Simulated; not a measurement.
# Cl4Nd4S4, a composed functional: a self-consistent calculation at fixed positions

Program: an electronic-structure code (development build), plane waves with its own PAW datasets. The cell is a known structure type with other elements put in, at an estimated volume. It was generated, and needn't be a real material.

## Input

Lengths are in Å, energies in eV and positions fractional. Keys for the starting density, mixing and convergence are left out.

```yaml
crystal:
  lattice:
    - [6.701556, 0.0, 0.0]
    - [-1.076015, 6.585254, 0.0]
    - [0.0, 0.0, 6.807777]
  atoms:
    - { symbol: Cl, position: [0.0847, 0.2872, 0.116] }
    - { symbol: Cl, position: [0.9153, 0.2128, 0.616] }
    - { symbol: Cl, position: [0.9153, 0.7128, 0.884] }
    - { symbol: Cl, position: [0.0847, 0.7872, 0.384] }
    - { symbol: Nd, position: [0.3177, 0.2106, 0.4647] }
    - { symbol: Nd, position: [0.6823, 0.2894, 0.9647] }
    - { symbol: Nd, position: [0.6823, 0.7894, 0.5353] }
    - { symbol: Nd, position: [0.3177, 0.7106, 0.0353] }
    - { symbol: S, position: [0.5543, 0.0083, 0.2396] }
    - { symbol: S, position: [0.4457, 0.4917, 0.7396] }
    - { symbol: S, position: [0.4457, 0.9917, 0.7604] }
    - { symbol: S, position: [0.5543, 0.5083, 0.2604] }
kpoints:
  mp_grid: { grid: [3, 3, 3], shift: [0.5, 0.0, 0.0] }
magnetization:
  spin_polarized: false
scf:
  occupations: { method: fermi_dirac }
  lower_state_search: standard
hamiltonian:
  pseudopotentials: { kind: paw }
  xc: { exchange: r2scan, correlation: pbesol }
basis:
  ecutwfc: 500
```

## Result

- Free energy: -37422.3290 eV per cell, -3118.5274 eV per atom (its zero depends on the PAW datasets)
- Energy extrapolated to zero smearing: -37421.6059 eV per cell
- Valence electrons: 108
- k-points at the start of the run: 14 (the crystal's symmetry wasn't imposed)
- Spin: not polarised

Electrons near each atom are the smooth valence density's integral over a sphere (radii in Å: Cl 1.28, Nd 1.40, S 1.32). The spheres may overlap, only waves up to 11 Å⁻¹ are summed, and the values aren't ionic charges.

| Atom | Electrons |
|---|---|
| Cl 1 | 6.27 |
| Cl 2 | 6.27 |
| Cl 3 | 6.27 |
| Cl 4 | 6.27 |
| Nd 5 | 11.48 |
| Nd 6 | 11.48 |
| Nd 7 | 11.48 |
| Nd 8 | 11.48 |
| S 9 | 5.55 |
| S 10 | 5.55 |
| S 11 | 5.55 |
| S 12 | 5.55 |

Long-wave Fourier components of the smooth valence density, as its integral over the cell times exp(-iG·r), in electrons:

| h k l | d, Å | Re | Im |
|---|---|---|---|
| 1 0 0 | 6.614 | -17.3 | 0.00 |
| 1 0 1 | 4.744 | -9.09 | 0.00 |
| 1 0 -1 | 4.744 | 9.09 | 0.00 |
| 0 1 1 | 4.733 | -11.9 | 0.00 |
| 0 1 -1 | 4.733 | -11.9 | 0.00 |
| 1 -1 1 | 4.079 | -23.4 | 0.00 |
| 1 -1 -1 | 4.079 | -23.4 | 0.00 |
| 1 1 1 | 3.654 | 20.7 | 0.00 |
| 1 1 -1 | 3.654 | 20.7 | 0.00 |
| 0 0 2 | 3.404 | 15.8 | 0.00 |
| 2 0 0 | 3.307 | -1.34 | 0.00 |
| 0 2 0 | 3.293 | -27.3 | 0.00 |
| 1 -2 0 | 3.158 | -4.67 | 0.00 |
| 1 0 2 | 3.027 | 1.81 | 0.00 |

This state isn't known to be the ground state.
